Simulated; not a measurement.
# SrSn3, HSE06 with spin-orbit coupling: a self-consistent calculation at fixed positions

Program: an electronic-structure code (development build), plane waves with its own PAW datasets. The cell is a known structure type with other elements put in, then strained and with its atoms displaced. It was generated, and needn't be a real material.

## Input

Lengths are in Å, energies in eV and positions fractional. Keys for the starting density, mixing and convergence are left out.

```yaml
crystal:
  lattice:
    - [4.788702, 0.010351, 0.017927]
    - [0.010351, 4.77133, 0.013968]
    - [0.017927, 0.013968, 4.836579]
  atoms:
    - { symbol: Sr, position: [0.988355, 0.964457, 0.983344] }
    - { symbol: Sn, position: [0.957573, 0.507245, 0.5023] }
    - { symbol: Sn, position: [0.486039, 0.990988, 0.483132] }
    - { symbol: Sn, position: [0.442937, 0.471678, 0.984943] }
kpoints:
  mp_grid: { grid: [2, 2, 2], shift: [0, 0, 0] }
magnetization:
  noncollinear: true
  spin_orbit: true
scf:
  occupations: { method: fermi_dirac }
hamiltonian:
  pseudopotentials: { kind: paw_fr }
  xc: hse06
basis:
  ecutwfc: 420
```

## Result

The hybrid ran on the mesh above. Its free energy and density were then corrected to a 4×4×4 mesh, by adding the change that a PBE run showed between the two meshes.

- Free energy: -21626.2151 eV per cell, -5406.5538 eV per atom (its zero depends on the PAW datasets)
- Valence electrons: 52
- k-points at the start of the run: 8
- Spin: spinor wavefunctions, with every site's spin moment under 0.01 μB

Electrons near each atom are the smooth valence density's integral over a sphere (radii in Å: Sr 1.40, Sn 1.40). The spheres may overlap, only waves up to 11 Å⁻¹ are summed, and the values aren't ionic charges.

| Atom | Electrons |
|---|---|
| Sr 1 | 8.12 |
| Sn 2 | 12.17 |
| Sn 3 | 12.16 |
| Sn 4 | 12.17 |

Long-wave Fourier components of the smooth valence density, as the integral over the cell of the density times exp(-iG·r), in electrons:

| h k l | d, Å | Re | Im |
|---|---|---|---|
| 0 0 1 | 4.836 | -4.01 | 0.78 |
| 1 0 0 | 4.789 | -3.65 | -1.42 |
| 0 1 0 | 4.771 | -3.99 | 0.74 |
| 1 0 1 | 3.416 | -2.81 | -3.54 |
| 0 1 1 | 3.406 | -3.61 | -2.73 |
| 1 0 -1 | 3.390 | -3.10 | -5.18 |
| 1 1 0 | 3.387 | -4.94 | 2.85 |
| 0 1 -1 | 3.387 | -3.74 | 0.04 |
| 1 -1 0 | 3.373 | -3.52 | -2.21 |
| 1 1 1 | 2.787 | 24.7 | 9.54 |
| 1 -1 1 | 2.768 | 26.1 | 5.11 |
| 1 -1 -1 | 2.765 | 26.1 | 1.47 |
| 1 1 -1 | 2.762 | 25.7 | 6.05 |
| 0 0 2 | 2.418 | 22.7 | 3.13 |

This state isn't known to be the ground state.
